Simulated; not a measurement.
# Fe2N4C2, PBE: a self-consistent calculation at fixed positions

Program: an electronic-structure code (development build), plane waves with its own PAW datasets. The cell is strained, with displaced atoms. It was generated, and needn't be a real material.

## Input

Lengths are in Å, energies in eV and positions fractional. Keys for the starting density, mixing and convergence are left out.

```yaml
crystal:
  lattice:
    - [1.789639, 2.936776, -0.146884]
    - [-1.530192, 2.786984, -0.138689]
    - [-0.023569, -0.474154, 9.321378]
  atoms:
    - { symbol: Fe, position: [0.988696, 0.029896, 0.499847] }
    - { symbol: Fe, position: [0.957399, 0.017049, 0.984789] }
    - { symbol: "N", position: [0.680106, 0.687705, 0.382553] }
    - { symbol: "N", position: [0.313179, 0.39566, 0.867946] }
    - { symbol: "N", position: [0.638644, 0.639448, 0.125509] }
    - { symbol: "N", position: [0.325813, 0.367894, 0.621718] }
    - { symbol: C, position: [0.643237, 0.672908, 0.253402] }
    - { symbol: C, position: [0.357045, 0.308564, 0.743708] }
kpoints:
  mp_grid: { grid: [6, 6, 2], shift: [0.5, 0.5, 0.5] }
magnetization:
  spin_polarized: false
scf:
  occupations: { method: fermi_dirac }
  lower_state_search: "off"
hamiltonian:
  pseudopotentials: { kind: paw }
  xc: pbe
basis:
  ecutwfc: 420
```

## Result

- Free energy: -10993.5006 eV per cell, -1374.1876 eV per atom (its zero depends on the PAW datasets)
- Energy extrapolated to zero smearing: -10993.3254 eV per cell
- Valence electrons: 60
- k-points at the start of the run: 36
- Spin: not polarised

Electrons near each atom are the smooth valence density's integral over a sphere (radii in Å: Fe 1.40, N 1.02, C 1.06). The spheres may overlap, only waves up to 11 Å⁻¹ are summed, and the values aren't ionic charges.

| Atom | Electrons |
|---|---|
| Fe 1 | 15.49 |
| Fe 2 | 15.43 |
| N 3 | 5.38 |
| N 4 | 5.45 |
| N 5 | 5.36 |
| N 6 | 5.47 |
| C 7 | 5.48 |
| C 8 | 5.71 |

Long-wave Fourier components of the smooth valence density, as the integral over the cell of the density times exp(-iG·r), in electrons:

| h k l | d, Å | Re | Im |
|---|---|---|---|
| 0 0 1 | 9.286 | -0.69 | 1.67 |
| 0 0 2 | 4.643 | 21.2 | 2.47 |
| 0 0 3 | 3.095 | -0.97 | 2.76 |
| 1 0 0 | 2.979 | 13.1 | 3.31 |
| 1 0 -1 | 2.880 | -11.6 | 0.33 |
| 1 1 0 | 2.842 | 15.3 | 1.02 |
| 1 1 -1 | 2.797 | 13.4 | 1.13 |
| 1 0 1 | 2.796 | 10.2 | 3.21 |
| 0 1 0 | 2.754 | 11.9 | -2.22 |
| 0 1 -1 | 2.678 | -10.6 | 0.70 |
| 1 1 1 | 2.645 | -9.95 | 3.63 |
| 0 1 1 | 2.605 | 9.26 | 0.94 |
| 1 0 -2 | 2.567 | 23.3 | 0.98 |
| 1 1 -2 | 2.540 | 22.5 | -0.66 |

This state isn't known to be the ground state. Spin polarisation was switched off, and a magnetic state may lie much lower.
